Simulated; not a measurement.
# Rh4Re2, BLYP: a self-consistent calculation at fixed positions

Program: an electronic-structure code (development build), plane waves with its own PAW datasets. The cell is a known structure type with other elements put in, at an estimated volume. It was generated, and needn't be a real material.

## Input

Lengths are in Å, energies in eV and positions fractional. Keys for the starting density, mixing and convergence are left out.

```yaml
crystal:
  lattice:
    - [0.0, 3.41524262, 3.41524262]
    - [3.41524262, 0.0, 3.41524262]
    - [3.41524262, 3.41524262, 0.0]
  atoms:
    - { symbol: Rh, position: [0.625, 0.625, 0.625] }
    - { symbol: Rh, position: [0.125, 0.625, 0.625] }
    - { symbol: Rh, position: [0.625, 0.625, 0.125] }
    - { symbol: Rh, position: [0.625, 0.125, 0.625] }
    - { symbol: Re, position: [0.0, 0.0, 0.0] }
    - { symbol: Re, position: [0.25, 0.25, 0.25] }
kpoints:
  mp_grid: { grid: [5, 5, 5], shift: [0.0, 0.0, 0.0] }
magnetization:
  spin_polarized: false
scf:
  occupations: { method: fermi_dirac, width: 0.1465 }
  lower_state_search: "off"
hamiltonian:
  pseudopotentials: { kind: paw }
  xc: blyp
basis:
  ecutwfc: 420
```

## Result

- Free energy: -47449.3480 eV per cell, -7908.2247 eV per atom (its zero depends on the PAW datasets)
- Energy extrapolated to zero smearing: -47449.1405 eV per cell
- Valence electrons: 98
- k-points at the start of the run: 10
- Spin: not polarised

Electrons near each atom are the smooth valence density's integral over a sphere (radii in Å: Rh 1.40, Re 1.40). The spheres may overlap, only waves up to 11 Å⁻¹ are summed, and the values aren't ionic charges.

| Atom | Electrons |
|---|---|
| Rh 1 | 17.12 |
| Rh 2 | 17.12 |
| Rh 3 | 17.12 |
| Rh 4 | 17.12 |
| Re 5 | 13.60 |
| Re 6 | 13.60 |

Long-wave Fourier components of the smooth valence density, as its integral over the cell times exp(-iG·r), in electrons:

| h k l | d, Å | Re | Im |
|---|---|---|---|
| 0 0 1 | 3.944 | -7.76 | 7.76 |
| 0 1 0 | 3.944 | -7.76 | 7.76 |
| 1 0 0 | 3.944 | -7.76 | 7.76 |
| 1 1 1 | 3.944 | -7.76 | -7.76 |
| 0 1 -1 | 2.415 | 12.4 | 0.00 |
| 1 0 -1 | 2.415 | 12.4 | 0.00 |
| 1 1 2 | 2.415 | 12.4 | 0.00 |
| 1 2 1 | 2.415 | 12.4 | 0.00 |
| 1 -1 0 | 2.415 | 12.4 | 0.00 |
| 2 1 1 | 2.415 | 12.4 | 0.00 |
| 0 1 2 | 2.059 | 14.6 | 14.6 |
| 0 2 1 | 2.059 | 14.6 | 14.6 |
| 1 0 2 | 2.059 | 14.6 | 14.6 |
| 1 1 -1 | 2.059 | 14.6 | -14.6 |

This state isn't known to be the ground state.
